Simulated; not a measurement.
# CaLi2PrBi2, PBE: a self-consistent calculation at fixed positions

Program: an electronic-structure code (development build), plane waves with its own PAW datasets. The cell is a crystal's, with a point defect. It was generated, and needn't be a real material.

## Input

Lengths are in Å, energies in eV and positions fractional. Keys for the starting density, mixing and convergence are left out.

```yaml
crystal:
  lattice:
    - [2.455409, 4.271212, 0.040506]
    - [-2.30247, 4.182912, 0.109987]
    - [-0.110685, 0.138414, 7.909466]
  atoms:
    - { symbol: Ca, position: [0.286606, 0.386228, 0.669151] }
    - { symbol: Li, position: [0.620933, 0.725039, 0.34782] }
    - { symbol: Li, position: [0.992251, 0.026329, 0.498707] }
    - { symbol: Pr, position: [0.990233, 0.009317, 0.983314] }
    - { symbol: Bi, position: [0.375981, 0.278149, 0.263404] }
    - { symbol: Bi, position: [0.666397, 0.67063, 0.75028] }
kpoints:
  mp_grid: { grid: [4, 5, 3], shift: [0.5, 0.5, 0.5] }
magnetization:
  spin_polarized: false
scf:
  occupations: { method: methfessel_paxton, width: 0.0525 }
  lower_state_search: "off"
hamiltonian:
  pseudopotentials: { kind: paw }
  xc: pbe
basis:
  ecutwfc: 420
```

## Result

- Free energy: -33955.4452 eV per cell, -5659.2409 eV per atom (its zero depends on the PAW datasets)
- Energy extrapolated to zero smearing: -33955.4443 eV per cell
- Valence electrons: 59
- k-points at the start of the run: 30
- Spin: not polarised

Electrons near each atom are the smooth valence density's integral over a sphere (radii in Å: Ca 1.40, Li 1.40, Pr 1.40, Bi 1.40). The spheres may overlap, only waves up to 11 Å⁻¹ are summed, and the values aren't ionic charges.

| Atom | Electrons |
|---|---|
| Ca 1 | 8.68 |
| Li 2 | 2.85 |
| Li 3 | 2.52 |
| Pr 4 | 10.36 |
| Bi 5 | 12.99 |
| Bi 6 | 13.14 |

Long-wave Fourier components of the smooth valence density, as its integral over the cell times exp(-iG·r), in electrons:

| h k l | d, Å | Re | Im |
|---|---|---|---|
| 0 0 1 | 7.903 | 1.46 | 6.80 |
| 1 1 0 | 4.223 | -5.91 | 3.95 |
| 1 0 0 | 4.211 | -5.89 | -3.09 |
| 0 1 0 | 4.078 | -2.43 | -4.37 |
| 0 0 2 | 3.952 | -15.0 | -0.35 |
| 1 1 1 | 3.782 | 17.9 | -2.79 |
| 1 0 -1 | 3.729 | 15.9 | 0.47 |
| 1 0 1 | 3.704 | -1.21 | 5.91 |
| 0 1 1 | 3.689 | -4.70 | -4.60 |
| 1 1 -1 | 3.670 | -2.02 | -1.72 |
| 0 1 -1 | 3.562 | 19.6 | 7.69 |
| 1 1 2 | 2.939 | 21.6 | -0.25 |
| 0 1 2 | 2.901 | 10.8 | 5.49 |
| 1 0 -2 | 2.893 | 22.0 | 1.38 |

This state isn't known to be the ground state.
